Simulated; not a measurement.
# Sr2MoFeO6, PBE: a self-consistent calculation at fixed positions

Program: an electronic-structure code (development build), plane waves with its own PAW datasets. The cell is strained, with displaced atoms. It was generated, and needn't be a real material.

## Input

Lengths are in Å, energies in eV and positions fractional. Keys for the starting density, mixing and convergence are left out.

```yaml
crystal:
  lattice:
    - [0.114288, 5.706171, 0.133476]
    - [5.815574, 0.114288, 0.108591]
    - [2.887889, 2.815532, -3.902678]
  atoms:
    - { symbol: Sr, position: [0.755603, 0.267521, 0.465525] }
    - { symbol: Sr, position: [0.236576, 0.749781, 0.485832] }
    - { symbol: Mo, position: [0.504494, 0.514778, 0.032471] }
    - { symbol: Fe, position: [0.941145, 0.928869, 0.070581] }
    - { symbol: O, position: [0.238569, 0.244826, 0.512468] }
    - { symbol: O, position: [0.800836, 0.75513, 0.472847] }
    - { symbol: O, position: [0.217577, 0.223236, 0.005066] }
    - { symbol: O, position: [0.256303, 0.756184, 0.991029] }
    - { symbol: O, position: [0.793532, 0.75754, 0.971008] }
    - { symbol: O, position: [0.725194, 0.284477, 0.978732] }
kpoints:
  mp_grid: { grid: [4, 4, 5], shift: [0.0, 0.0, 0.0] }
magnetization:
  spin_polarized: false
scf:
  occupations: { method: fermi_dirac }
  lower_state_search: "off"
hamiltonian:
  pseudopotentials: { kind: paw }
  xc: pbe
basis:
  ecutwfc: 420
```

## Result

- Free energy: -19933.6008 eV per cell, -1993.3601 eV per atom (its zero depends on the PAW datasets)
- Energy extrapolated to zero smearing: -19933.5132 eV per cell
- Valence electrons: 86
- k-points at the start of the run: 42
- Spin: not polarised

Electrons near each atom are the smooth valence density's integral over a sphere (radii in Å: Sr 1.40, Mo 1.40, Fe 1.40, O 0.95). The spheres may overlap, only waves up to 11 Å⁻¹ are summed, and the values aren't ionic charges.

| Atom | Electrons |
|---|---|
| Sr 1 | 8.00 |
| Sr 2 | 8.02 |
| Mo 3 | 13.22 |
| Fe 4 | 17.04 |
| O 5 | 5.61 |
| O 6 | 5.77 |
| O 7 | 5.54 |
| O 8 | 5.66 |
| O 9 | 5.75 |
| O 10 | 5.69 |

Long-wave Fourier components of the smooth valence density, as the integral over the cell of the density times exp(-iG·r), in electrons:

| h k l | d, Å | Re | Im |
|---|---|---|---|
| 0 1 0 | 4.792 | 1.54 | 6.96 |
| 1 0 0 | 4.752 | 6.62 | 4.65 |
| 0 1 1 | 4.629 | 3.95 | 3.01 |
| 1 0 1 | 4.551 | 2.67 | 1.15 |
| 1 1 1 | 4.148 | 19.5 | -1.54 |
| 0 0 1 | 4.018 | 19.2 | -8.12 |
| 1 -1 0 | 3.992 | 20.5 | -5.48 |
| 1 1 0 | 2.976 | 16.0 | 7.28 |
| 0 2 1 | 2.905 | 17.2 | 2.55 |
| 2 0 1 | 2.849 | 17.7 | -0.39 |
| 1 -1 -1 | 2.842 | 17.4 | 4.46 |
| 1 -1 1 | 2.822 | 16.8 | -6.36 |
| 1 1 2 | 2.804 | 16.6 | -2.23 |
| 1 2 1 | 2.540 | 0.01 | 9.69 |

This state isn't known to be the ground state. Spin polarisation was switched off, and a magnetic state may lie much lower.
